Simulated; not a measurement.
# Eu3MnO, PBE +U: a self-consistent calculation at fixed positions

Program: an electronic-structure code (development build), plane waves with its own PAW datasets. The cell is a known structure type with other elements put in, at an estimated volume. It was generated, and needn't be a real material.

## Input

Lengths are in Å, energies in eV and positions fractional. Keys for the starting density, mixing and convergence are left out.

```yaml
crystal:
  lattice:
    - [4.883244, 0.0, 0.0]
    - [0.0, 4.883244, 0.0]
    - [0.0, 0.0, 4.883244]
  atoms:
    - { symbol: Eu, position: [0.5, 0.0, 0.0], spin: 7.0 }
    - { symbol: Eu, position: [0.0, 0.5, 0.0], spin: 7.0 }
    - { symbol: Eu, position: [0.0, 0.0, 0.5], spin: 7.0 }
    - { symbol: Mn, position: [0.5, 0.5, 0.5], spin: 4.5 }
    - { symbol: O, position: [0.0, 0.0, 0.0] }
kpoints:
  mp_grid: { grid: [4, 4, 4], shift: [0.5, 0.5, 0.5] }
magnetization:
  spin_polarized: true
scf:
  occupations: { method: fermi_dirac }
hamiltonian:
  pseudopotentials: { kind: paw }
  xc: pbe
  hubbard:
    sites:
      - { species: Eu, l: f, u_eff: 5.83 }
      - { species: Mn, l: d, u_eff: 2.01 }
    projectors: all-electron-ortho-atomic
basis:
  ecutwfc: 420
```

## Result

- Free energy: -30765.7657 eV per cell, -6153.1531 eV per atom (its zero depends on the PAW datasets)
- Energy extrapolated to zero smearing: -30765.7101 eV per cell
- Valence electrons: 72
- k-points at the start of the run: 4
- Spin: collinear
- Total spin moment of the cell: about 17.9 μB

Electrons near each atom are the smooth valence density's integral over a sphere (radii in Å: Eu 1.40, Mn 1.40, O 0.95). The spheres may overlap, only waves up to 11 Å⁻¹ are summed, and the values aren't ionic charges. The spin moments are the program's own, from other spheres that don't overlap.

| Atom | Electrons | Spin moment, μB |
|---|---|---|
| Eu 1 | 14.99 | 6.75 |
| Eu 2 | 14.99 | 6.75 |
| Eu 3 | 14.99 | 6.75 |
| Mn 4 | 13.86 | -4.38 |
| O 5 | 5.71 | -0.07 |

Long-wave Fourier components of the smooth valence density, as its integral over the cell times exp(-iG·r), in electrons:

| h k l | d, Å | Re | Im |
|---|---|---|---|
| 0 0 1 | 4.883 | 5.95 | 0.00 |
| 0 1 0 | 4.883 | 5.95 | 0.00 |
| 1 0 0 | 4.883 | 5.95 | 0.00 |
| 0 1 1 | 3.453 | 5.06 | 0.00 |
| 0 1 -1 | 3.453 | 5.06 | 0.00 |
| 1 0 1 | 3.453 | 5.06 | 0.00 |
| 1 0 -1 | 3.453 | 5.06 | 0.00 |
| 1 1 0 | 3.453 | 5.06 | 0.00 |
| 1 -1 0 | 3.453 | 5.06 | 0.00 |
| 1 1 1 | 2.819 | -33.2 | 0.00 |
| 1 1 -1 | 2.819 | -33.2 | 0.00 |
| 1 -1 1 | 2.819 | -33.2 | 0.00 |
| 1 -1 -1 | 2.819 | -33.2 | 0.00 |
| 0 0 2 | 2.442 | 36.8 | 0.00 |

This state isn't known to be the ground state.
